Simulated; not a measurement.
# Cd2Rh4F8, a composed functional: a self-consistent calculation at fixed positions

Program: an electronic-structure code (development build), plane waves with its own PAW datasets. The cell is a known structure type with other elements put in, at an estimated volume. It was generated, and needn't be a real material.

## Input

Lengths are in Å, energies in eV and positions fractional. Keys for the starting density, mixing and convergence are left out.

```yaml
crystal:
  lattice:
    - [0.0, 4.581857, 4.581857]
    - [4.581857, 0.0, 4.581857]
    - [4.581857, 4.581857, 0.0]
  atoms:
    - { symbol: Cd, position: [0.0, 0.0, 0.0] }
    - { symbol: Cd, position: [0.25, 0.25, 0.25] }
    - { symbol: Rh, position: [0.625, 0.625, 0.625] }
    - { symbol: Rh, position: [0.125, 0.625, 0.625] }
    - { symbol: Rh, position: [0.625, 0.625, 0.125] }
    - { symbol: Rh, position: [0.625, 0.125, 0.625] }
    - { symbol: F, position: [0.3912, 0.3912, 0.3912] }
    - { symbol: F, position: [0.4236, 0.8588, 0.8588] }
    - { symbol: F, position: [0.3912, 0.3912, 0.8264] }
    - { symbol: F, position: [0.8588, 0.4236, 0.8588] }
    - { symbol: F, position: [0.8264, 0.3912, 0.3912] }
    - { symbol: F, position: [0.8588, 0.8588, 0.8588] }
    - { symbol: F, position: [0.3912, 0.8264, 0.3912] }
    - { symbol: F, position: [0.8588, 0.8588, 0.4236] }
kpoints:
  mp_grid: { grid: [4, 4, 4], shift: [0.0, 0.0, 0.0] }
magnetization:
  spin_polarized: false
scf:
  occupations: { method: cold, width: 0.0633 }
  lower_state_search: "off"
hamiltonian:
  pseudopotentials: { kind: paw }
  xc: { exchange: { rpw86: 0.63, rpbe: 0.37 }, correlation: pbesol }
basis:
  ecutwfc: 420
```

## Result

- Free energy: -48866.2828 eV per cell, -3490.4488 eV per atom (its zero depends on the PAW datasets)
- Energy extrapolated to zero smearing: -48866.2866 eV per cell
- Valence electrons: 164
- k-points at the start of the run: 8
- Spin: not polarised

Electrons near each atom are the smooth valence density's integral over a sphere (radii in Å: Cd 1.40, Rh 1.40, F 0.96). The spheres may overlap, only waves up to 11 Å⁻¹ are summed, and the values aren't ionic charges.

| Atom | Electrons |
|---|---|
| Cd 1 | 18.67 |
| Cd 2 | 18.67 |
| Rh 3 | 16.14 |
| Rh 4 | 16.14 |
| Rh 5 | 16.14 |
| Rh 6 | 16.14 |
| F 7 | 6.72 |
| F 8 | 6.72 |
| F 9 | 6.72 |
| F 10 | 6.72 |
| F 11 | 6.72 |
| F 12 | 6.72 |
| F 13 | 6.72 |
| F 14 | 6.72 |

Long-wave Fourier components of the smooth valence density, as its integral over the cell times exp(-iG·r), in electrons:

| h k l | d, Å | Re | Im |
|---|---|---|---|
| 0 0 1 | 5.291 | -8.60 | 8.60 |
| 0 1 0 | 5.291 | -8.60 | 8.60 |
| 1 0 0 | 5.291 | -8.60 | 8.60 |
| 1 1 1 | 5.291 | -8.60 | -8.60 |
| 0 1 -1 | 3.240 | 29.9 | 0.00 |
| 1 0 -1 | 3.240 | 29.9 | 0.00 |
| 1 1 2 | 3.240 | 29.9 | 0.00 |
| 1 2 1 | 3.240 | 29.9 | 0.00 |
| 1 -1 0 | 3.240 | 29.9 | 0.00 |
| 2 1 1 | 3.240 | 29.9 | 0.00 |
| 0 1 2 | 2.763 | 25.3 | 25.3 |
| 0 2 1 | 2.763 | 25.3 | 25.3 |
| 1 0 2 | 2.763 | 25.3 | 25.3 |
| 1 1 -1 | 2.763 | 25.3 | -25.3 |

This state isn't known to be the ground state.
